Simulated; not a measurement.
# O2Cr2Br6F, PBE: a self-consistent calculation at fixed positions

Program: an electronic-structure code (development build), plane waves with its own PAW datasets. The cell is a crystal's, with a point defect. It was generated, and needn't be a real material.

## Input

Lengths are in Å, energies in eV and positions fractional. Keys for the starting density, mixing and convergence are left out.

```yaml
crystal:
  lattice:
    - [-0.009778, 3.801036, -0.011434]
    - [8.296578, -1.921876, 0.000114]
    - [3.680368, 0.015785, -8.283005]
  atoms:
    - { symbol: O, position: [0.778515, 0.470374, 0.56857] }
    - { symbol: O, position: [0.313103, 0.551493, 0.415963] }
    - { symbol: Cr, position: [0.162408, 0.378617, 0.690103] }
    - { symbol: Cr, position: [0.813065, 0.59762, 0.315936] }
    - { symbol: Br, position: [0.380866, 0.660736, 0.762729] }
    - { symbol: Br, position: [0.666215, 0.326835, 0.240443] }
    - { symbol: Br, position: [0.603792, 0.246065, 0.927189] }
    - { symbol: Br, position: [0.39019, 0.760009, 0.065074] }
    - { symbol: Br, position: [0.066138, 0.120076, 0.643499] }
    - { symbol: Br, position: [0.941369, 0.901116, 0.363538] }
    - { symbol: F, position: [0.925284, 0.977007, 0.076263] }
kpoints:
  mp_grid: { grid: [5, 3, 2], shift: [0.0, 0.5, 0.5] }
magnetization:
  spin_polarized: false
scf:
  occupations: { method: fermi_dirac }
  lower_state_search: "off"
hamiltonian:
  pseudopotentials: { kind: paw }
  xc: pbe
basis:
  ecutwfc: 420
```

## Result

- Free energy: -25393.2235 eV per cell, -2308.4749 eV per atom (its zero depends on the PAW datasets)
- Energy extrapolated to zero smearing: -25392.9554 eV per cell
- Valence electrons: 89
- k-points at the start of the run: 15
- Spin: not polarised

Electrons near each atom are the smooth valence density's integral over a sphere (radii in Å: O 0.95, Cr 1.40, Br 1.40, F 0.96). The spheres may overlap, only waves up to 11 Å⁻¹ are summed, and the values aren't ionic charges.

| Atom | Electrons |
|---|---|
| O 1 | 5.47 |
| O 2 | 5.46 |
| Cr 3 | 13.13 |
| Cr 4 | 13.06 |
| Br 5 | 5.87 |
| Br 6 | 5.89 |
| Br 7 | 5.89 |
| Br 8 | 5.83 |
| Br 9 | 5.97 |
| Br 10 | 5.80 |
| F 11 | 6.53 |

Long-wave Fourier components of the smooth valence density, as its integral over the cell times exp(-iG·r), in electrons:

| h k l | d, Å | Re | Im |
|---|---|---|---|
| 0 0 1 | 8.280 | -10.0 | -2.99 |
| 0 1 0 | 7.575 | -20.3 | -0.64 |
| 0 1 1 | 7.246 | 34.6 | -1.50 |
| 0 1 -1 | 4.715 | 1.35 | 3.14 |
| 0 1 2 | 4.480 | 2.12 | -3.64 |
| 0 0 2 | 4.140 | -10.5 | -3.32 |
| 0 2 1 | 4.139 | -19.8 | -3.36 |
| 0 2 0 | 3.788 | 8.03 | 0.89 |
| 1 -1 0 | 3.693 | 8.13 | 2.86 |
| 1 0 0 | 3.680 | 10.0 | 4.10 |
| 0 2 2 | 3.623 | 17.7 | -1.19 |
| 1 0 1 | 3.502 | 11.6 | 0.59 |
| 1 -1 -1 | 3.496 | 14.6 | 3.89 |
| 1 -1 1 | 3.261 | -21.1 | -0.53 |

This state isn't known to be the ground state.
